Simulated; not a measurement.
# Na2Fe2O4, r2SCAN: a self-consistent calculation at fixed positions

Program: an electronic-structure code (development build), plane waves with its own PAW datasets. The cell matches entry 1010644 of the Crystallography Open Database, at 0.967 times its volume per atom.

## Input

Lengths are in Å, energies in eV and positions fractional. Keys for the starting density, mixing and convergence are left out.

```yaml
crystal:
  lattice:
    - [5.52848143, 0.0, 0.0]
    - [9.44470339, 5.74924487, 0.0]
    - [4.7223517, 1.32428394, 2.5514189]
  atoms:
    - { symbol: Na, position: [0.0, 0.0, 0.0] }
    - { symbol: Na, position: [0.0, 0.5, 0.0] }
    - { symbol: Fe, position: [0.5, 0.25, 0.5], spin: 4.0 }
    - { symbol: Fe, position: [0.5, 0.75, 0.5], spin: -4.0 }
    - { symbol: O, position: [0.222, 0.111, 0.222] }
    - { symbol: O, position: [0.222, 0.611, 0.222] }
    - { symbol: O, position: [0.778, 0.389, 0.778] }
    - { symbol: O, position: [0.778, 0.889, 0.778] }
kpoints:
  mp_grid: { grid: [7, 4, 7], shift: [0.5, 0.0, 0.5] }
magnetization:
  spin_polarized: true
scf:
  occupations: { method: cold, width: 0.0368 }
hamiltonian:
  pseudopotentials: { kind: paw }
  xc: r2scan
basis:
  ecutwfc: 500
```

## Result

- Free energy: -14225.2298 eV per cell, -1778.1537 eV per atom (its zero depends on the PAW datasets)
- Energy extrapolated to zero smearing: -14225.2298 eV per cell
- Valence electrons: 74
- k-points at the start of the run: 60
- Spin: collinear
- Total spin moment of the cell: about 0.0 μB

Electrons near each atom are the smooth valence density's integral over a sphere (radii in Å: Na 1.40, Fe 1.40, O 0.95). The spheres may overlap, only waves up to 11 Å⁻¹ are summed, and the values aren't ionic charges. The spin moments are the program's own, from other spheres that don't overlap.

| Atom | Electrons | Spin moment, μB |
|---|---|---|
| Na 1 | 8.45 | 0.00 |
| Na 2 | 8.45 | 0.00 |
| Fe 3 | 16.60 | 3.73 |
| Fe 4 | 16.60 | -3.73 |
| O 5 | 5.83 | 0.09 |
| O 6 | 5.83 | -0.09 |
| O 7 | 5.83 | 0.09 |
| O 8 | 5.83 | -0.09 |

Long-wave Fourier components of the smooth valence density, as its integral over the cell times exp(-iG·r), in electrons:

| h k l | d, Å | Re | Im |
|---|---|---|---|
| 1 2 1 | 5.253 | -23.2 | 0.00 |
| 2 4 2 | 2.627 | 24.9 | 0.00 |
| 0 0 1 | 2.551 | -5.09 | 0.00 |
| 1 0 0 | 2.551 | -5.09 | 0.00 |
| 0 2 0 | 2.551 | -5.07 | 0.00 |
| 1 2 0 | 2.457 | 17.3 | 0.00 |
| 0 2 1 | 2.457 | 17.3 | 0.00 |
| 1 0 1 | 2.457 | 17.3 | 0.00 |
| 1 2 2 | 2.162 | 39.7 | 0.00 |
| 2 2 1 | 2.162 | 39.7 | 0.00 |
| 1 4 1 | 2.162 | 39.6 | 0.00 |
| 2 2 2 | 1.999 | 3.26 | 0.00 |
| 2 4 1 | 1.999 | 3.29 | 0.00 |
| 1 4 2 | 1.999 | 3.29 | 0.00 |

This state isn't known to be the ground state.
